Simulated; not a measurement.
# Ni8Pr4, r2SCAN: a self-consistent calculation at fixed positions

Program: an electronic-structure code (development build), plane waves with its own PAW datasets. The cell matches entry 1538822 of the Crystallography Open Database, at 1.024 times its volume per atom.

## Input

Lengths are in Å, energies in eV and positions fractional. Keys for the starting density, mixing and convergence are left out.

```yaml
crystal:
  lattice:
    - [3.67121709, 3.67121709, 7.34243418]
    - [7.34243418, 3.67121709, 3.67121709]
    - [3.67121709, 7.34243418, 3.67121709]
  atoms:
    - { symbol: Ni, position: [0.3125, 0.3125, 0.3125], spin: 2.0 }
    - { symbol: Ni, position: [0.8125, 0.8125, 0.8125], spin: 2.0 }
    - { symbol: Ni, position: [0.0625, 0.5625, 0.0625], spin: 2.0 }
    - { symbol: Ni, position: [0.5625, 0.0625, 0.5625], spin: 2.0 }
    - { symbol: Ni, position: [0.0625, 0.5625, 0.5625], spin: 2.0 }
    - { symbol: Ni, position: [0.5625, 0.0625, 0.0625], spin: 2.0 }
    - { symbol: Ni, position: [0.0625, 0.0625, 0.5625], spin: 2.0 }
    - { symbol: Ni, position: [0.5625, 0.5625, 0.0625], spin: 2.0 }
    - { symbol: Pr, position: [0.0, 0.0, 0.0], spin: 2.0 }
    - { symbol: Pr, position: [0.5, 0.5, 0.5], spin: 2.0 }
    - { symbol: Pr, position: [0.125, 0.125, 0.125], spin: 2.0 }
    - { symbol: Pr, position: [0.625, 0.625, 0.625], spin: 2.0 }
kpoints:
  mp_grid: { grid: [4, 4, 4], shift: [0.0, 0.0, 0.0] }
magnetization:
  spin_polarized: true
scf:
  occupations: { method: gaussian, width: 0.0414 }
hamiltonian:
  pseudopotentials: { kind: paw }
  xc: r2scan
basis:
  ecutwfc: 500
```

## Result

- Free energy: -74560.4997 eV per cell, -6213.3750 eV per atom (its zero depends on the PAW datasets)
- Energy extrapolated to zero smearing: -74560.4965 eV per cell
- Valence electrons: 196
- k-points at the start of the run: 36 (the crystal's symmetry wasn't imposed)
- Spin: collinear
- Total spin moment of the cell: about 8.7 μB

Electrons near each atom are the smooth valence density's integral over a sphere (radii in Å: Ni 1.38, Pr 1.40). The spheres may overlap, only waves up to 11 Å⁻¹ are summed, and the values aren't ionic charges. The spin moments are the program's own, from other spheres that don't overlap.

| Atom | Electrons | Spin moment, μB |
|---|---|---|
| Ni 1 | 17.67 | -0.16 |
| Ni 2 | 17.67 | -0.16 |
| Ni 3 | 17.67 | -0.15 |
| Ni 4 | 17.67 | -0.13 |
| Ni 5 | 17.67 | -0.15 |
| Ni 6 | 17.67 | -0.15 |
| Ni 7 | 17.67 | -0.13 |
| Ni 8 | 17.67 | -0.15 |
| Pr 9 | 10.63 | 2.19 |
| Pr 10 | 10.63 | 2.19 |
| Pr 11 | 10.63 | 2.19 |
| Pr 12 | 10.63 | 2.19 |

Long-wave Fourier components of the smooth valence density, as its integral over the cell times exp(-iG·r), in electrons:

| h k l | d, Å | Re | Im |
|---|---|---|---|
| 0 1 1 | 4.239 | -27.5 | 27.5 |
| 1 0 1 | 4.239 | -27.5 | 27.5 |
| 1 1 0 | 4.239 | -27.5 | 27.5 |
| 2 2 2 | 4.239 | -27.5 | -27.5 |
| 0 1 -1 | 2.596 | 17.7 | 0.00 |
| 1 0 -1 | 2.596 | 17.7 | 0.00 |
| 1 -1 0 | 2.596 | 17.7 | 0.00 |
| 2 3 3 | 2.596 | 17.7 | 0.00 |
| 3 2 3 | 2.596 | 17.7 | 0.00 |
| 3 3 2 | 2.596 | 17.7 | 0.00 |
| 1 1 -1 | 2.239 | 0.06 | -0.03 |
| 1 -1 1 | 2.239 | -0.06 | 0.03 |
| 3 1 2 | 2.214 | 38.5 | 38.5 |
| 2 1 3 | 2.214 | 38.5 | 38.5 |

This state isn't known to be the ground state. An open f shell has many self-consistent states, and a run often ends in a higher one.
